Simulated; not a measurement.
# FeAlF4, a composed functional: a self-consistent calculation at fixed positions

Program: an electronic-structure code (development build), plane waves with its own PAW datasets. The cell is a crystal's, with a point defect. It was generated, and needn't be a real material.

## Input

Lengths are in Å, energies in eV and positions fractional. Keys for the starting density, mixing and convergence are left out.

```yaml
crystal:
  lattice:
    - [0.000229, 0.07005, 3.590832]
    - [3.677139, -3.068861, 1.734582]
    - [3.685554, 3.079214, -1.734105]
  atoms:
    - { symbol: Fe, position: [0.953373, 0.048359, 0.983831] }
    - { symbol: Al, position: [0.023486, 0.472329, 0.513925] }
    - { symbol: F, position: [0.001378, 0.753299, 0.729946] }
    - { symbol: F, position: [0.947991, 0.2667, 0.217842] }
    - { symbol: F, position: [0.723724, 0.773142, 0.199391] }
    - { symbol: F, position: [0.18269, 0.261437, 0.761584] }
kpoints:
  mp_grid: { grid: [6, 4, 4], shift: [0.0, 0.5, 0.5] }
magnetization:
  spin_polarized: false
scf:
  occupations: { method: fermi_dirac }
  lower_state_search: "off"
hamiltonian:
  pseudopotentials: { kind: paw }
  xc: { exchange: { slater: 0.25, rpw86: 0.75 }, correlation: lda }
basis:
  ecutwfc: 420
```

## Result

- Free energy: -8321.2998 eV per cell, -1386.8833 eV per atom (its zero depends on the PAW datasets)
- Energy extrapolated to zero smearing: -8321.1728 eV per cell
- Valence electrons: 47
- k-points at the start of the run: 48
- Spin: not polarised

Electrons near each atom are the smooth valence density's integral over a sphere (radii in Å: Fe 1.40, Al 1.40, F 0.96). The spheres may overlap, only waves up to 11 Å⁻¹ are summed, and the values aren't ionic charges.

| Atom | Electrons |
|---|---|
| Fe 1 | 16.14 |
| Al 2 | 5.04 |
| F 3 | 6.75 |
| F 4 | 6.86 |
| F 5 | 6.70 |
| F 6 | 6.90 |

Long-wave Fourier components of the smooth valence density, as its integral over the cell times exp(-iG·r), in electrons:

| h k l | d, Å | Re | Im |
|---|---|---|---|
| 0 0 1 | 4.755 | 15.2 | 1.92 |
| 0 1 0 | 4.742 | 11.7 | -4.20 |
| 0 1 1 | 3.681 | 12.8 | -3.49 |
| 1 1 0 | 3.226 | 1.69 | -2.02 |
| 1 0 -1 | 3.226 | -1.01 | 0.44 |
| 1 0 0 | 3.162 | 24.0 | 5.52 |
| 0 1 -1 | 3.107 | 11.2 | -4.39 |
| 1 1 -1 | 3.056 | 19.0 | -2.29 |
| 1 1 1 | 2.400 | 0.69 | -1.66 |
| 1 -1 -1 | 2.397 | 2.12 | 4.90 |
| 0 0 2 | 2.378 | -7.74 | -3.24 |
| 0 2 0 | 2.371 | -10.4 | -2.39 |
| 1 0 -2 | 2.353 | -3.88 | 2.29 |
| 1 2 0 | 2.350 | -1.73 | -3.49 |

This state isn't known to be the ground state.
